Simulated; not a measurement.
# Ce2Zr4, PBE +U: a self-consistent calculation at fixed positions

Program: an electronic-structure code (development build), plane waves with its own PAW datasets. The cell is a known structure type with other elements put in, at an estimated volume. It was generated, and needn't be a real material.

## Input

Lengths are in Å, energies in eV and positions fractional. Keys for the starting density, mixing and convergence are left out.

```yaml
crystal:
  lattice:
    - [0.0, 3.9414002, 3.9414002]
    - [3.9414002, 0.0, 3.9414002]
    - [3.9414002, 3.9414002, 0.0]
  atoms:
    - { symbol: Ce, position: [0.0, 0.0, 0.0], spin: 1.0 }
    - { symbol: Ce, position: [0.25, 0.25, 0.25], spin: 1.0 }
    - { symbol: Zr, position: [0.625, 0.625, 0.625] }
    - { symbol: Zr, position: [0.125, 0.625, 0.625] }
    - { symbol: Zr, position: [0.625, 0.625, 0.125] }
    - { symbol: Zr, position: [0.625, 0.125, 0.625] }
kpoints:
  mp_grid: { grid: [4, 4, 4], shift: [0.0, 0.0, 0.0] }
magnetization:
  spin_polarized: true
scf:
  occupations: { method: fermi_dirac }
hamiltonian:
  pseudopotentials: { kind: paw }
  xc: pbe
  hubbard:
    projectors: all-electron-ortho-atomic
    sites: [{ species: Ce, l: f, u_eff: 4.87 }]
basis:
  ecutwfc: 420
```

## Result

- Free energy: -29880.8564 eV per cell, -4980.1427 eV per atom (its zero depends on the PAW datasets)
- Energy extrapolated to zero smearing: -29880.7468 eV per cell
- Valence electrons: 72
- k-points at the start of the run: 8
- Spin: collinear
- Total spin moment of the cell: about 2.0 μB

Electrons near each atom are the smooth valence density's integral over a sphere (radii in Å: Ce 1.40, Zr 1.40). The spheres may overlap, only waves up to 11 Å⁻¹ are summed, and the values aren't ionic charges. The spin moments are the program's own, from other spheres that don't overlap.

| Atom | Electrons | Spin moment, μB |
|---|---|---|
| Ce 1 | 9.66 | 1.00 |
| Ce 2 | 9.66 | 1.00 |
| Zr 3 | 10.64 | -0.01 |
| Zr 4 | 10.64 | -0.01 |
| Zr 5 | 10.64 | -0.01 |
| Zr 6 | 10.64 | -0.01 |

Long-wave Fourier components of the smooth valence density, as its integral over the cell times exp(-iG·r), in electrons:

| h k l | d, Å | Re | Im |
|---|---|---|---|
| 0 0 1 | 4.551 | -4.52 | 4.52 |
| 0 1 0 | 4.551 | -4.52 | 4.52 |
| 1 0 0 | 4.551 | -4.52 | 4.52 |
| 1 1 1 | 4.551 | -4.52 | -4.52 |
| 0 1 -1 | 2.787 | 8.11 | 0.00 |
| 1 0 -1 | 2.787 | 8.11 | 0.00 |
| 1 1 2 | 2.787 | 8.11 | 0.00 |
| 1 2 1 | 2.787 | 8.11 | 0.00 |
| 1 -1 0 | 2.787 | 8.11 | 0.00 |
| 2 1 1 | 2.787 | 8.11 | 0.00 |
| 0 1 2 | 2.377 | 8.84 | 8.84 |
| 0 2 1 | 2.377 | 8.84 | 8.84 |
| 1 0 2 | 2.377 | 8.84 | 8.84 |
| 1 1 -1 | 2.377 | 8.84 | -8.84 |

This state isn't known to be the ground state. An open f shell has many self-consistent states, and a run often ends in a higher one.
